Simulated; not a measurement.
# Tm2Pd4, PBE: a self-consistent calculation at fixed positions

Program: an electronic-structure code (development build), plane waves with its own PAW datasets. The cell is a known structure type with other elements put in, then strained and with its atoms displaced. It was generated, and needn't be a real material.

## Input

Lengths are in Å, energies in eV and positions fractional. Keys for the starting density, mixing and convergence are left out.

```yaml
crystal:
  lattice:
    - [0.045974, 3.580027, 3.754255]
    - [3.855874, -0.046807, 3.847037]
    - [3.783462, 3.600397, 0.025604]
  atoms:
    - { symbol: Tm, position: [0.007132, 0.980555, 0.018545] }
    - { symbol: Tm, position: [0.233915, 0.276437, 0.235815] }
    - { symbol: Pd, position: [0.650746, 0.617117, 0.633499] }
    - { symbol: Pd, position: [0.149956, 0.622471, 0.616708] }
    - { symbol: Pd, position: [0.630798, 0.642811, 0.113643] }
    - { symbol: Pd, position: [0.607238, 0.116504, 0.632238] }
kpoints:
  mp_grid: { grid: [4, 4, 4], shift: [0.0, 0.5, 0.0] }
magnetization:
  spin_polarized: false
scf:
  occupations: { method: methfessel_paxton, width: 0.0386 }
  lower_state_search: "off"
hamiltonian:
  pseudopotentials: { kind: paw }
  xc: pbe
basis:
  ecutwfc: 420
```

## Result

- Free energy: -53717.4622 eV per cell, -8952.9104 eV per atom (its zero depends on the PAW datasets)
- Energy extrapolated to zero smearing: -53717.4600 eV per cell
- Valence electrons: 118
- k-points at the start of the run: 32
- Spin: not polarised

Electrons near each atom are the smooth valence density's integral over a sphere (radii in Å: Tm 1.40, Pd 1.40). The spheres may overlap, only waves up to 11 Å⁻¹ are summed, and the values aren't ionic charges.

| Atom | Electrons |
|---|---|
| Tm 1 | 20.99 |
| Tm 2 | 20.98 |
| Pd 3 | 17.57 |
| Pd 4 | 17.58 |
| Pd 5 | 17.59 |
| Pd 6 | 17.55 |

Long-wave Fourier components of the smooth valence density, as its integral over the cell times exp(-iG·r), in electrons:

| h k l | d, Å | Re | Im |
|---|---|---|---|
| 0 1 0 | 4.387 | -4.00 | 5.34 |
| 1 1 1 | 4.313 | -1.05 | -3.73 |
| 0 0 1 | 4.279 | 0.96 | 0.88 |
| 1 0 0 | 4.247 | -0.54 | 0.25 |
| 0 1 1 | 3.795 | 1.38 | 1.49 |
| 1 1 0 | 3.786 | -3.88 | 2.44 |
| 1 0 1 | 3.613 | -0.93 | -5.84 |
| 1 2 1 | 2.723 | 29.5 | -4.28 |
| 1 0 -1 | 2.640 | 29.2 | 5.00 |
| 0 1 -1 | 2.638 | 28.3 | 1.33 |
| 1 -1 0 | 2.626 | 28.2 | 1.19 |
| 1 1 2 | 2.608 | 28.8 | 2.07 |
| 2 1 1 | 2.591 | 29.1 | 7.55 |
| 1 2 0 | 2.306 | 28.2 | 28.0 |

This state isn't known to be the ground state.
